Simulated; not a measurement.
# O12Cu4Ge3P, PBE: a self-consistent calculation at fixed positions

Program: an electronic-structure code (development build), plane waves with its own PAW datasets. The cell is a crystal's, with a point defect. It was generated, and needn't be a real material.

## Input

Lengths are in Å, energies in eV and positions fractional. Keys for the starting density, mixing and convergence are left out.

```yaml
crystal:
  lattice:
    - [4.603248, 0.000102, 0.003029]
    - [0.00017, 7.718825, -0.003179]
    - [0.003738, -0.002347, 5.679035]
  atoms:
    - { symbol: O, position: [0.256878, 0.067558, 0.244423] }
    - { symbol: O, position: [0.258095, 0.077979, 0.753238] }
    - { symbol: O, position: [0.73109, 0.923246, 0.254065] }
    - { symbol: O, position: [0.742324, 0.927803, 0.742411] }
    - { symbol: O, position: [0.311782, 0.418283, 0.251327] }
    - { symbol: O, position: [0.251649, 0.424381, 0.742555] }
    - { symbol: O, position: [0.740671, 0.58597, 0.249897] }
    - { symbol: O, position: [0.723671, 0.56093, 0.76694] }
    - { symbol: Cu, position: [0.494069, 0.008683, 0.998702], spin: 1.0 }
    - { symbol: Cu, position: [0.512187, 0.002619, 0.489321], spin: -1.0 }
    - { symbol: Cu, position: [0.498834, 0.507404, 0.010932], spin: 1.0 }
    - { symbol: Cu, position: [0.481252, 0.479518, 0.494072], spin: -1.0 }
    - { symbol: Ge, position: [0.041449, 0.239948, 0.243873] }
    - { symbol: Ge, position: [0.048708, 0.24426, 0.755248] }
    - { symbol: Ge, position: [0.931645, 0.756548, 0.245789] }
    - { symbol: P, position: [0.927572, 0.758653, 0.751705] }
    - { symbol: O, position: [0.832631, 0.239121, 0.015747] }
    - { symbol: O, position: [0.837101, 0.265801, 0.493867] }
    - { symbol: O, position: [0.15854, 0.741935, 0.000351] }
    - { symbol: O, position: [0.160019, 0.765118, 0.502011] }
kpoints:
  mp_grid: { grid: [4, 3, 3], shift: [0.5, 0.0, 0.0] }
magnetization:
  spin_polarized: true
scf:
  occupations: { method: fermi_dirac, width: 0.0211 }
hamiltonian:
  pseudopotentials: { kind: paw }
  xc: pbe
basis:
  ecutwfc: 420
```

## Result

- Free energy: -46937.3472 eV per cell, -2346.8674 eV per atom (its zero depends on the PAW datasets)
- Energy extrapolated to zero smearing: -46937.3428 eV per cell
- Valence electrons: 195
- k-points at the start of the run: 18
- Spin: collinear
- Total spin moment of the cell: about 0.1 μB

Electrons near each atom are the smooth valence density's integral over a sphere (radii in Å: O 0.95, Cu 1.40, Ge 1.40, P 1.39). The spheres may overlap, only waves up to 11 Å⁻¹ are summed, and the values aren't ionic charges. The spin moments are the program's own, from other spheres that don't overlap.

| Atom | Electrons | Spin moment, μB |
|---|---|---|
| O 1 | 5.93 | 0.01 |
| O 2 | 5.96 | 0.01 |
| O 3 | 6.03 | 0.00 |
| O 4 | 5.91 | 0.00 |
| O 5 | 5.96 | -0.01 |
| O 6 | 5.89 | 0.00 |
| O 7 | 5.99 | 0.01 |
| O 8 | 5.75 | 0.01 |
| Cu 9 | 19.54 | 0.44 |
| Cu 10 | 19.61 | -0.40 |
| Cu 11 | 19.93 | 0.46 |
| Cu 12 | 19.96 | -0.44 |
| Ge 13 | 15.80 | 0.00 |
| Ge 14 | 15.73 | 0.00 |
| Ge 15 | 16.30 | 0.00 |
| P 16 | 6.82 | 0.00 |
| O 17 | 5.96 | -0.01 |
| O 18 | 5.87 | 0.01 |
| O 19 | 5.79 | -0.01 |
| O 20 | 5.75 | 0.01 |

Long-wave Fourier components of the smooth valence density, as its integral over the cell times exp(-iG·r), in electrons:

| h k l | d, Å | Re | Im |
|---|---|---|---|
| 0 1 0 | 7.719 | 2.42 | -11.9 |
| 0 0 1 | 5.679 | 1.37 | -12.4 |
| 1 0 0 | 4.603 | -25.1 | -1.37 |
| 0 1 -1 | 4.576 | -9.01 | 2.27 |
| 0 1 1 | 4.572 | 8.54 | 1.45 |
| 1 1 0 | 3.954 | -10.0 | -3.93 |
| 1 -1 0 | 3.954 | 15.8 | 7.41 |
| 0 2 0 | 3.859 | 32.6 | 0.66 |
| 1 0 1 | 3.578 | 5.81 | -3.70 |
| 1 0 -1 | 3.574 | -4.45 | 3.90 |
| 1 -1 1 | 3.247 | -7.49 | -6.02 |
| 1 1 1 | 3.246 | 7.86 | -4.70 |
| 1 1 -1 | 3.244 | -7.51 | -6.61 |
| 1 -1 -1 | 3.242 | 8.30 | 3.96 |

This state isn't known to be the ground state.
